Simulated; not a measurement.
# Sc2O3, revPBE: a self-consistent calculation at fixed positions

Program: an electronic-structure code (development build), plane waves with its own PAW datasets. The cell is a known structure type with other elements put in, at an estimated volume. It was generated, and needn't be a real material.

## Input

Lengths are in Å, energies in eV and positions fractional. Keys for the starting density, mixing and convergence are left out.

```yaml
crystal:
  lattice:
    - [3.521347, 0.0, 0.0]
    - [-1.760673, 3.049576, 0.0]
    - [0.0, 0.0, 5.483624]
  atoms:
    - { symbol: Sc, position: [0.3333, 0.6667, 0.25] }
    - { symbol: Sc, position: [0.6667, 0.3333, 0.75] }
    - { symbol: O, position: [0.25, 0.25, 0.0] }
    - { symbol: O, position: [0.75, 0.0, 0.0] }
    - { symbol: O, position: [0.0, 0.75, 0.0] }
kpoints:
  mp_grid: { grid: [6, 6, 4], shift: [0.0, 0.0, 0.0] }
magnetization:
  spin_polarized: false
scf:
  occupations: { method: fermi_dirac }
  lower_state_search: "off"
hamiltonian:
  pseudopotentials: { kind: paw }
  xc: revpbe
basis:
  ecutwfc: 420
```

## Result

- Free energy: -5974.5974 eV per cell, -1194.9195 eV per atom (its zero depends on the PAW datasets)
- Energy extrapolated to zero smearing: -5974.5596 eV per cell
- Valence electrons: 40
- k-points at the start of the run: 47
- Spin: not polarised

Electrons near each atom are the smooth valence density's integral over a sphere (radii in Å: Sc 1.40, O 0.95). The spheres may overlap, only waves up to 11 Å⁻¹ are summed, and the values aren't ionic charges.

| Atom | Electrons |
|---|---|
| Sc 1 | 10.45 |
| Sc 2 | 10.45 |
| O 3 | 5.98 |
| O 4 | 5.98 |
| O 5 | 5.98 |

Long-wave Fourier components of the smooth valence density, as the integral over the cell of the density times exp(-iG·r), in electrons:

| h k l | d, Å | Re | Im |
|---|---|---|---|
| 0 0 1 | 5.484 | 16.3 | 0.00 |
| 0 1 0 | 3.050 | -2.20 | 0.00 |
| 1 0 0 | 3.050 | -2.20 | 0.00 |
| 1 -1 0 | 3.050 | -2.21 | 0.00 |
| 0 0 2 | 2.742 | 0.84 | 0.00 |
| 0 1 1 | 2.665 | 13.8 | 0.00 |
| 0 1 -1 | 2.665 | -6.18 | 0.00 |
| 1 0 1 | 2.665 | -6.18 | 0.00 |
| 1 0 -1 | 2.665 | 13.8 | 0.00 |
| 1 -1 1 | 2.665 | 13.8 | 0.00 |
| 1 -1 -1 | 2.665 | -6.17 | 0.00 |
| 0 1 2 | 2.039 | 7.22 | 0.00 |
| 0 1 -2 | 2.039 | 7.09 | 0.00 |
| 1 0 2 | 2.039 | 7.09 | 0.00 |

This state isn't known to be the ground state.
